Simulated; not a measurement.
# As4B2Rb6, r2SCAN: a self-consistent calculation at fixed positions

Program: an electronic-structure code (development build), plane waves with its own PAW datasets. The cell is a slab in vacuum. It was generated, and needn't be a real material.

## Input

Lengths are in Å, energies in eV and positions fractional. Keys for the starting density, mixing and convergence are left out.

```yaml
crystal:
  lattice:
    - [9.544422, 0.0, 0.0]
    - [1.721632, 6.520222, 0.0]
    - [0.0, 0.0, 15.17936]
  atoms:
    - { symbol: As, position: [0.683718, 0.08989, 0.072392] }
    - { symbol: As, position: [0.941795, 0.314288, 0.175706] }
    - { symbol: As, position: [0.508649, 0.876569, 0.361609] }
    - { symbol: As, position: [0.263008, 0.631691, 0.247335] }
    - { symbol: B, position: [0.807003, 0.204727, 0.121142] }
    - { symbol: B, position: [0.387913, 0.739126, 0.308387] }
    - { symbol: Rb, position: [0.326765, 0.121169, 0.145959] }
    - { symbol: Rb, position: [0.870232, 0.829529, 0.281315] }
    - { symbol: Rb, position: [0.673641, 0.309689, 0.315576] }
    - { symbol: Rb, position: [0.012494, 0.734921, 0.066404] }
    - { symbol: Rb, position: [0.539835, 0.640804, 0.102973] }
    - { symbol: Rb, position: [0.1911, 0.187899, 0.373951] }
kpoints:
  mp_grid: { grid: [2, 3, 1], shift: [0.0, 0.5, 0.0] }
magnetization:
  spin_polarized: false
scf:
  occupations: { method: gaussian, width: 0.0274 }
  lower_state_search: "off"
hamiltonian:
  pseudopotentials: { kind: paw }
  xc: r2scan
basis:
  ecutwfc: 500
```

## Result

- Free energy: -39442.7176 eV per cell, -3286.8931 eV per atom (its zero depends on the PAW datasets)
- Energy extrapolated to zero smearing: -39442.7176 eV per cell
- Valence electrons: 120
- k-points at the start of the run: 4
- Spin: not polarised

Electrons near each atom are the smooth valence density's integral over a sphere (radii in Å: As 1.40, B 1.15, Rb 1.40). The spheres may overlap, only waves up to 11 Å⁻¹ are summed, and the values aren't ionic charges.

| Atom | Electrons |
|---|---|
| As 1 | 14.44 |
| As 2 | 14.33 |
| As 3 | 14.30 |
| As 4 | 14.36 |
| B 5 | 3.24 |
| B 6 | 3.08 |
| Rb 7 | 7.46 |
| Rb 8 | 7.46 |
| Rb 9 | 7.47 |
| Rb 10 | 7.46 |
| Rb 11 | 7.46 |
| Rb 12 | 7.46 |

Long-wave Fourier components of the smooth valence density, as its integral over the cell times exp(-iG·r), in electrons:

| h k l | d, Å | Re | Im |
|---|---|---|---|
| 0 0 1 | 15.179 | 20.6 | -88.9 |
| 1 0 0 | 9.228 | -8.20 | 5.50 |
| 1 0 1 | 7.885 | 7.80 | 18.3 |
| 1 0 -1 | 7.885 | 10.2 | 9.75 |
| 0 0 2 | 7.590 | -25.6 | -14.4 |
| 0 1 0 | 6.520 | 11.0 | 0.56 |
| 1 1 0 | 6.111 | 2.03 | -1.76 |
| 0 1 1 | 5.991 | 0.89 | -10.1 |
| 0 1 -1 | 5.991 | -1.78 | -4.65 |
| 1 0 2 | 5.862 | 6.26 | -2.46 |
| 1 0 -2 | 5.862 | -16.1 | 27.4 |
| 1 1 1 | 5.669 | 3.40 | 10.5 |
| 1 1 -1 | 5.669 | 14.4 | 17.8 |
| 0 0 3 | 5.060 | 8.94 | -16.4 |

This state isn't known to be the ground state.
